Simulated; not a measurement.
# Ba2As6TbSb, a composed functional: a self-consistent calculation at fixed positions

Program: an electronic-structure code (development build), plane waves with its own PAW datasets. The cell is a known structure type with other elements put in, then strained and with its atoms displaced. It was generated, and needn't be a real material.

## Input

Lengths are in Å, energies in eV and positions fractional. Keys for the starting density, mixing and convergence are left out.

```yaml
crystal:
  lattice:
    - [-0.087816, 4.827392, 4.555723]
    - [4.765181, -0.145122, 4.613028]
    - [4.775679, 4.895196, -0.15562]
  atoms:
    - { symbol: Ba, position: [0.237993, 0.254792, 0.251042] }
    - { symbol: Ba, position: [0.741168, 0.752604, 0.753424] }
    - { symbol: As, position: [0.76587, 0.241032, 0.243684] }
    - { symbol: As, position: [0.229024, 0.773303, 0.229334] }
    - { symbol: As, position: [0.24382, 0.766387, 0.768213] }
    - { symbol: As, position: [0.762914, 0.234073, 0.755527] }
    - { symbol: As, position: [0.214206, 0.243196, 0.773648] }
    - { symbol: As, position: [0.744637, 0.77728, 0.237148] }
    - { symbol: Tb, position: [0.502482, 0.494985, 0.510014] }
    - { symbol: Sb, position: [0.002849, 0.993163, 0.001423] }
kpoints:
  mp_grid: { grid: [3, 3, 3], shift: [0.5, 0.0, 0.5] }
magnetization:
  spin_polarized: false
scf:
  occupations: { method: fermi_dirac }
  lower_state_search: standard
hamiltonian:
  pseudopotentials: { kind: paw }
  xc: { exchange: r2scan, correlation: pbesol }
basis:
  ecutwfc: 500
```

## Result

- Free energy: -57637.9964 eV per cell, -5763.7996 eV per atom (its zero depends on the PAW datasets)
- Energy extrapolated to zero smearing: -57637.9030 eV per cell
- Valence electrons: 144
- k-points at the start of the run: 14
- Spin: not polarised

Electrons near each atom are the smooth valence density's integral over a sphere (radii in Å: Ba 1.40, As 1.40, Tb 1.40, Sb 1.40). The spheres may overlap, only waves up to 11 Å⁻¹ are summed, and the values aren't ionic charges.

| Atom | Electrons |
|---|---|
| Ba 1 | 7.40 |
| Ba 2 | 7.40 |
| As 3 | 14.41 |
| As 4 | 14.47 |
| As 5 | 14.54 |
| As 6 | 14.41 |
| As 7 | 14.62 |
| As 8 | 14.57 |
| Tb 9 | 17.41 |
| Sb 10 | 14.50 |

Long-wave Fourier components of the smooth valence density, as its integral over the cell times exp(-iG·r), in electrons:

| h k l | d, Å | Re | Im |
|---|---|---|---|
| 0 0 1 | 5.634 | 3.71 | 0.83 |
| 0 1 0 | 5.612 | 4.42 | -0.28 |
| 1 0 0 | 5.526 | 3.61 | 0.38 |
| 1 1 1 | 5.392 | 2.55 | 0.90 |
| 1 0 1 | 4.930 | 40.3 | -3.34 |
| 0 1 1 | 4.813 | 40.0 | 0.05 |
| 1 1 0 | 4.658 | 40.1 | -2.87 |
| 1 -1 0 | 3.473 | 9.59 | 2.87 |
| 0 1 -1 | 3.464 | 10.2 | 4.15 |
| 1 1 2 | 3.416 | 9.64 | -0.61 |
| 1 0 -1 | 3.383 | 9.74 | -2.93 |
| 2 1 1 | 3.313 | 9.18 | -7.64 |
| 1 2 1 | 3.312 | 9.23 | 4.11 |
| 1 -1 1 | 2.996 | -4.67 | 0.41 |

This state isn't known to be the ground state.
